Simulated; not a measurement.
# Nd2Pd2K2Cl6, r2SCAN: a self-consistent calculation at fixed positions

Program: an electronic-structure code (development build), plane waves with its own PAW datasets. The cell is a slab in vacuum. It was generated, and needn't be a real material.

## Input

Lengths are in Å, energies in eV and positions fractional. Keys for the starting density, mixing and convergence are left out.

```yaml
crystal:
  lattice:
    - [4.550912, 0.0, 0.0]
    - [0.039548, -8.642016, 0.0]
    - [0.0, 0.0, 22.30243445]
  atoms:
    - { symbol: Nd, position: [0.317361, 0.10616, 0.59340199] }
    - { symbol: Nd, position: [0.244067, 0.13917, 0.40356059] }
    - { symbol: Pd, position: [0.703138, 0.338531, 0.50549586] }
    - { symbol: Pd, position: [0.714579, 0.867278, 0.49814595] }
    - { symbol: K, position: [0.284836, 0.641329, 0.39396017] }
    - { symbol: K, position: [0.225781, 0.620518, 0.59217428] }
    - { symbol: Cl, position: [0.769144, 0.931185, 0.38112431] }
    - { symbol: Cl, position: [0.779217, 0.30908, 0.61887569] }
    - { symbol: Cl, position: [0.292185, 0.936071, 0.48272209] }
    - { symbol: Cl, position: [0.264569, 0.304139, 0.50036375] }
    - { symbol: Cl, position: [0.752982, 0.912432, 0.61200877] }
    - { symbol: Cl, position: [0.783369, 0.317292, 0.39285041] }
kpoints:
  mp_grid: { grid: [4, 2, 1], shift: [0.0, 0.0, 0.0] }
magnetization:
  spin_polarized: false
scf:
  occupations: { method: fermi_dirac, width: 0.0256 }
hamiltonian:
  pseudopotentials: { kind: paw }
  xc: r2scan
efield:
  axis: 3
  dipole_correction: true
basis:
  ecutwfc: 500
```

## Result

- Free energy: -38256.7278 eV per cell, -3188.0607 eV per atom (its zero depends on the PAW datasets)
- Energy extrapolated to zero smearing: -38256.6644 eV per cell
- Valence electrons: 124
- k-points at the start of the run: 6
- Spin: not polarised

Electrons near each atom are the smooth valence density's integral over a sphere (radii in Å: Nd 1.40, Pd 1.40, K 1.40, Cl 1.28). The spheres may overlap, only waves up to 11 Å⁻¹ are summed, and the values aren't ionic charges.

| Atom | Electrons |
|---|---|
| Nd 1 | 11.59 |
| Nd 2 | 11.69 |
| Pd 3 | 17.68 |
| Pd 4 | 17.60 |
| K 5 | 7.79 |
| K 6 | 7.79 |
| Cl 7 | 6.27 |
| Cl 8 | 6.28 |
| Cl 9 | 6.71 |
| Cl 10 | 6.76 |
| Cl 11 | 6.31 |
| Cl 12 | 6.34 |

Long-wave Fourier components of the smooth valence density, as its integral over the cell times exp(-iG·r), in electrons:

| h k l | d, Å | Re | Im |
|---|---|---|---|
| 0 0 1 | 22.302 | -108 | -1.01 |
| 0 0 2 | 11.151 | 66.8 | 1.22 |
| 0 1 0 | 8.642 | 19.5 | -16.7 |
| 0 1 1 | 8.058 | -15.8 | 13.6 |
| 0 1 -1 | 8.058 | -17.2 | 15.1 |
| 0 0 3 | 7.434 | -22.2 | -0.41 |
| 0 1 2 | 6.831 | 8.42 | -7.21 |
| 0 1 -2 | 6.831 | 9.85 | -9.79 |
| 0 1 3 | 5.636 | -1.23 | 0.35 |
| 0 1 -3 | 5.636 | -1.41 | 3.94 |
| 0 0 4 | 5.576 | -6.57 | -0.96 |
| 0 1 4 | 4.685 | -3.12 | 4.56 |
| 0 1 -4 | 4.685 | -3.78 | -0.52 |
| 1 0 0 | 4.551 | -10.7 | 8.40 |

This state isn't known to be the ground state.
